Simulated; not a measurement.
# O2Er2Se, PBE: a self-consistent calculation at fixed positions

Program: an electronic-structure code (development build), plane waves with its own PAW datasets. The cell is strained, with displaced atoms. It was generated, and needn't be a real material.

## Input

Lengths are in Å, energies in eV and positions fractional. Keys for the starting density, mixing and convergence are left out.

```yaml
crystal:
  lattice:
    - [3.848807, 0.021935, -0.053116]
    - [-1.905407, 3.332861, 0.056271]
    - [-0.094451, 0.061011, 6.723895]
  atoms:
    - { symbol: O, position: [0.30338, 0.72605, 0.607022] }
    - { symbol: O, position: [0.692512, 0.362382, 0.385876] }
    - { symbol: Er, position: [0.348954, 0.64829, 0.310432] }
    - { symbol: Er, position: [0.676219, 0.380222, 0.709788] }
    - { symbol: Se, position: [0.060575, 0.048321, 0.991389] }
kpoints:
  mp_grid: { grid: [5, 5, 3], shift: [0.5, 0.0, 0.0] }
magnetization:
  spin_polarized: false
scf:
  occupations: { method: fermi_dirac }
  lower_state_search: "off"
hamiltonian:
  pseudopotentials: { kind: paw }
  xc: pbe
basis:
  ecutwfc: 420
```

## Result

- Free energy: -30783.8246 eV per cell, -6156.7649 eV per atom (its zero depends on the PAW datasets)
- Energy extrapolated to zero smearing: -30783.3016 eV per cell
- Valence electrons: 72
- k-points at the start of the run: 38
- Spin: not polarised

Electrons near each atom are the smooth valence density's integral over a sphere (radii in Å: O 0.95, Er 1.40, Se 1.40). The spheres may overlap, only waves up to 11 Å⁻¹ are summed, and the values aren't ionic charges.

| Atom | Electrons |
|---|---|
| O 1 | 5.72 |
| O 2 | 5.71 |
| Er 3 | 20.24 |
| Er 4 | 20.11 |
| Se 5 | 15.09 |

Long-wave Fourier components of the smooth valence density, as its integral over the cell times exp(-iG·r), in electrons:

| h k l | d, Å | Re | Im |
|---|---|---|---|
| 0 0 1 | 6.721 | -6.36 | 1.38 |
| 0 0 2 | 3.361 | -11.5 | 4.54 |
| 1 0 0 | 3.352 | -8.49 | -3.13 |
| 0 1 0 | 3.343 | -13.3 | -0.54 |
| 1 -1 0 | 3.318 | -4.15 | -3.01 |
| 1 0 -1 | 3.018 | 35.3 | -5.04 |
| 0 1 1 | 3.015 | 34.7 | -6.17 |
| 1 -1 -1 | 3.015 | -4.03 | -0.76 |
| 1 0 1 | 2.981 | -0.53 | -0.53 |
| 0 1 -1 | 2.972 | 3.50 | -5.88 |
| 1 -1 1 | 2.937 | 40.2 | -1.46 |
| 1 -1 -2 | 2.401 | 22.5 | -0.51 |
| 0 1 2 | 2.392 | 17.3 | -3.69 |
| 1 0 -2 | 2.392 | 12.4 | -4.60 |

This state isn't known to be the ground state.
